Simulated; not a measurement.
# Cs2I2Te2, r2SCAN: a self-consistent calculation at fixed positions

Program: an electronic-structure code (development build), plane waves with its own PAW datasets. The cell is a known structure type with other elements put in, then strained and with its atoms displaced. It was generated, and needn't be a real material.

## Input

Lengths are in Å, energies in eV and positions fractional. Keys for the starting density, mixing and convergence are left out.

```yaml
crystal:
  lattice:
    - [6.675833, 0.083317, 0.060802]
    - [0.071459, 5.613014, 0.109495]
    - [0.070209, 0.147419, 7.666197]
  atoms:
    - { symbol: Cs, position: [0.248337, 0.514069, 0.712487] }
    - { symbol: Cs, position: [0.755767, 0.494861, 0.293739] }
    - { symbol: I, position: [0.001968, 0.9882, 0.000546] }
    - { symbol: I, position: [0.494012, 0.006695, 0.99917] }
    - { symbol: Te, position: [0.249086, 0.001489, 0.280595] }
    - { symbol: Te, position: [0.742571, 0.996503, 0.71711] }
kpoints:
  mp_grid: { grid: [3, 3, 3], shift: [0.0, 0.0, 0.5] }
magnetization:
  spin_polarized: false
scf:
  occupations: { method: fermi_dirac }
  lower_state_search: "off"
hamiltonian:
  pseudopotentials: { kind: paw }
  xc: r2scan
basis:
  ecutwfc: 500
```

## Result

- Free energy: -40420.6475 eV per cell, -6736.7746 eV per atom (its zero depends on the PAW datasets)
- Energy extrapolated to zero smearing: -40420.6474 eV per cell
- Valence electrons: 84
- k-points at the start of the run: 14
- Spin: not polarised

Electrons near each atom are the smooth valence density's integral over a sphere (radii in Å: Cs 1.40, I 1.40, Te 1.40). The spheres may overlap, only waves up to 11 Å⁻¹ are summed, and the values aren't ionic charges.

| Atom | Electrons |
|---|---|
| Cs 1 | 6.67 |
| Cs 2 | 6.67 |
| I 3 | 15.19 |
| I 4 | 15.23 |
| Te 5 | 14.22 |
| Te 6 | 14.20 |

Long-wave Fourier components of the smooth valence density, as its integral over the cell times exp(-iG·r), in electrons:

| h k l | d, Å | Re | Im |
|---|---|---|---|
| 0 0 1 | 7.661 | 21.5 | 0.07 |
| 1 0 0 | 6.673 | -0.24 | -0.75 |
| 0 1 0 | 5.609 | 43.3 | 0.98 |
| 1 0 1 | 5.076 | -14.4 | -2.03 |
| 1 0 -1 | 4.989 | 14.4 | -0.15 |
| 0 1 1 | 4.611 | 23.3 | 0.28 |
| 0 1 -1 | 4.445 | 24.8 | 0.37 |
| 1 1 0 | 4.347 | -0.51 | 0.82 |
| 1 -1 0 | 4.242 | -0.94 | -2.11 |
| 1 1 1 | 3.849 | -30.6 | 0.37 |
| 0 0 2 | 3.830 | -4.40 | 0.04 |
| 1 -1 -1 | 3.740 | 30.1 | -1.32 |
| 1 1 -1 | 3.716 | 29.8 | 1.28 |
| 1 -1 1 | 3.683 | -29.3 | -2.62 |

This state isn't known to be the ground state.
